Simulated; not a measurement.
# C8Sc6Ir2, a composed functional: a self-consistent calculation at fixed positions

Program: an electronic-structure code (development build), plane waves with its own PAW datasets. The cell is a slab in vacuum. It was generated, and needn't be a real material.

## Input

Lengths are in Å, energies in eV and positions fractional. Keys for the starting density, mixing and convergence are left out.

```yaml
crystal:
  lattice:
    - [5.656476, 0.0, 0.0]
    - [1.562926, 5.445694, 0.0]
    - [0.0, 0.0, 16.704475]
  atoms:
    - { symbol: C, position: [0.952255, 0.450303, 0.140953] }
    - { symbol: C, position: [0.064269, 0.632008, 0.13878] }
    - { symbol: C, position: [0.144522, 0.120798, 0.32931] }
    - { symbol: C, position: [0.969744, 0.965156, 0.312943] }
    - { symbol: C, position: [0.451484, 0.471018, 0.315688] }
    - { symbol: C, position: [0.629307, 0.634539, 0.335162] }
    - { symbol: C, position: [0.615793, 0.127909, 0.150637] }
    - { symbol: C, position: [0.422828, 0.989473, 0.145996] }
    - { symbol: Sc, position: [0.002958, 0.567438, 0.275043] }
    - { symbol: Sc, position: [0.996807, 0.090416, 0.178456] }
    - { symbol: Sc, position: [0.503158, 0.589373, 0.188636] }
    - { symbol: Sc, position: [0.516067, 0.075934, 0.27367] }
    - { symbol: Sc, position: [0.803235, 0.813218, 0.040138] }
    - { symbol: Sc, position: [0.23983, 0.289204, 0.040155] }
    - { symbol: Ir, position: [0.733928, 0.327342, 0.044816] }
    - { symbol: Ir, position: [0.242577, 0.807194, 0.04885] }
kpoints:
  mp_grid: { grid: [4, 4, 1], shift: [0.5, 0.5, 0.0] }
magnetization:
  spin_polarized: false
scf:
  occupations: { method: fermi_dirac }
  lower_state_search: "off"
hamiltonian:
  pseudopotentials: { kind: paw }
  xc: { exchange: r2scan, correlation: pbe }
basis:
  ecutwfc: 500
```

## Result

- Free energy: -38745.2692 eV per cell, -2421.5793 eV per atom (its zero depends on the PAW datasets)
- Energy extrapolated to zero smearing: -38745.0897 eV per cell
- Valence electrons: 132
- k-points at the start of the run: 8
- Spin: not polarised

Electrons near each atom are the smooth valence density's integral over a sphere (radii in Å: C 1.06, Sc 1.40, Ir 1.40). The spheres may overlap, only waves up to 11 Å⁻¹ are summed, and the values aren't ionic charges.

| Atom | Electrons |
|---|---|
| C 1 | 4.35 |
| C 2 | 4.28 |
| C 3 | 3.68 |
| C 4 | 3.75 |
| C 5 | 3.71 |
| C 6 | 3.60 |
| C 7 | 4.02 |
| C 8 | 4.01 |
| Sc 9 | 9.63 |
| Sc 10 | 10.02 |
| Sc 11 | 9.68 |
| Sc 12 | 9.77 |
| Sc 13 | 9.66 |
| Sc 14 | 9.56 |
| Ir 15 | 15.96 |
| Ir 16 | 16.04 |

Long-wave Fourier components of the smooth valence density, as its integral over the cell times exp(-iG·r), in electrons:

| h k l | d, Å | Re | Im |
|---|---|---|---|
| 0 0 1 | 16.704 | 60.8 | -82.2 |
| 0 0 2 | 8.352 | -1.15 | -38.7 |
| 0 0 3 | 5.568 | 23.0 | -16.2 |
| 0 1 0 | 5.446 | -0.17 | -0.59 |
| 1 0 0 | 5.437 | 3.45 | 0.29 |
| 0 1 1 | 5.178 | -0.33 | -0.83 |
| 0 1 -1 | 5.178 | 0.54 | -0.35 |
| 1 0 1 | 5.170 | 4.35 | -0.98 |
| 1 0 -1 | 5.170 | 3.68 | 0.81 |
| 0 1 2 | 4.562 | -1.21 | -0.55 |
| 0 1 -2 | 4.562 | 0.15 | 1.33 |
| 1 0 2 | 4.557 | 3.13 | -3.85 |
| 1 0 -2 | 4.557 | 3.37 | 2.37 |
| 1 1 0 | 4.521 | 9.44 | -3.90 |

This state isn't known to be the ground state.
